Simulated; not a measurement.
# La4Co8B8, revPBE: a self-consistent calculation at fixed positions

Program: an electronic-structure code (development build), plane waves with its own PAW datasets. The cell is strained, with displaced atoms. It was generated, and needn't be a real material.

## Input

Lengths are in Å, energies in eV and positions fractional. Keys for the starting density, mixing and convergence are left out.

```yaml
crystal:
  lattice:
    - [-1.931857, 1.630989, 5.159153]
    - [7.358387, -0.049243, -0.113197]
    - [-0.049243, 6.973858, -0.176681]
  atoms:
    - { symbol: La, position: [0.028661, 0.99341, 0.971409] }
    - { symbol: La, position: [0.979348, 0.513041, 0.019487] }
    - { symbol: La, position: [0.003473, 0.03274, 0.519904] }
    - { symbol: La, position: [0.947619, 0.49168, 0.518854] }
    - { symbol: Co, position: [0.483742, 0.116695, 0.646726] }
    - { symbol: Co, position: [0.503361, 0.600424, 0.654312] }
    - { symbol: Co, position: [0.489283, 0.138194, 0.166243] }
    - { symbol: Co, position: [0.519436, 0.627996, 0.152789] }
    - { symbol: Co, position: [0.476244, 0.392233, 0.875643] }
    - { symbol: Co, position: [0.490206, 0.844837, 0.882572] }
    - { symbol: Co, position: [0.481843, 0.371566, 0.385506] }
    - { symbol: Co, position: [0.464282, 0.854701, 0.392517] }
    - { symbol: B, position: [0.750312, 0.176633, 0.341633] }
    - { symbol: B, position: [0.732723, 0.696991, 0.294714] }
    - { symbol: B, position: [0.784347, 0.17764, 0.782645] }
    - { symbol: B, position: [0.846418, 0.757191, 0.762193] }
    - { symbol: B, position: [0.223896, 0.263117, 0.200587] }
    - { symbol: B, position: [0.251804, 0.817264, 0.185245] }
    - { symbol: B, position: [0.211847, 0.289121, 0.710398] }
    - { symbol: B, position: [0.242055, 0.854787, 0.697391] }
kpoints:
  mp_grid: { grid: [4, 3, 3], shift: [0.5, 0.0, 0.0] }
magnetization:
  spin_polarized: false
scf:
  occupations: { method: cold, width: 0.1371 }
  lower_state_search: "off"
hamiltonian:
  pseudopotentials: { kind: paw }
  xc: revpbe
basis:
  ecutwfc: 420
```

## Result

- Free energy: -67314.4144 eV per cell, -3365.7207 eV per atom (its zero depends on the PAW datasets)
- Energy extrapolated to zero smearing: -67314.4197 eV per cell
- Valence electrons: 204
- k-points at the start of the run: 18
- Spin: not polarised

Electrons near each atom are the smooth valence density's integral over a sphere (radii in Å: La 1.40, Co 1.39, B 1.15). The spheres may overlap, only waves up to 11 Å⁻¹ are summed, and the values aren't ionic charges.

| Atom | Electrons |
|---|---|
| La 1 | 8.58 |
| La 2 | 8.36 |
| La 3 | 8.66 |
| La 4 | 8.41 |
| Co 5 | 17.24 |
| Co 6 | 16.95 |
| Co 7 | 16.93 |
| Co 8 | 17.15 |
| Co 9 | 16.92 |
| Co 10 | 16.83 |
| Co 11 | 16.99 |
| Co 12 | 16.91 |
| B 13 | 2.64 |
| B 14 | 3.10 |
| B 15 | 2.67 |
| B 16 | 2.82 |
| B 17 | 2.70 |
| B 18 | 2.67 |
| B 19 | 2.81 |
| B 20 | 2.98 |

Long-wave Fourier components of the smooth valence density, as its integral over the cell times exp(-iG·r), in electrons:

| h k l | d, Å | Re | Im |
|---|---|---|---|
| 0 1 0 | 6.862 | -3.19 | 0.90 |
| 0 0 1 | 6.704 | -3.99 | 3.71 |
| 1 0 0 | 5.168 | -88.6 | -7.23 |
| 1 -1 0 | 5.109 | 9.89 | -4.94 |
| 0 1 1 | 5.021 | -3.72 | 7.07 |
| 1 0 1 | 4.782 | 3.53 | 2.55 |
| 0 1 -1 | 4.598 | -1.14 | 5.09 |
| 1 -1 1 | 4.545 | 0.54 | 6.67 |
| 1 -1 -1 | 3.709 | 7.12 | -2.22 |
| 1 0 -1 | 3.636 | 1.78 | -3.31 |
| 1 1 0 | 3.557 | 3.48 | -9.10 |
| 1 1 1 | 3.502 | -1.07 | 4.09 |
| 1 -2 0 | 3.500 | 6.78 | 2.47 |
| 0 2 0 | 3.431 | 6.52 | -2.32 |

This state isn't known to be the ground state.
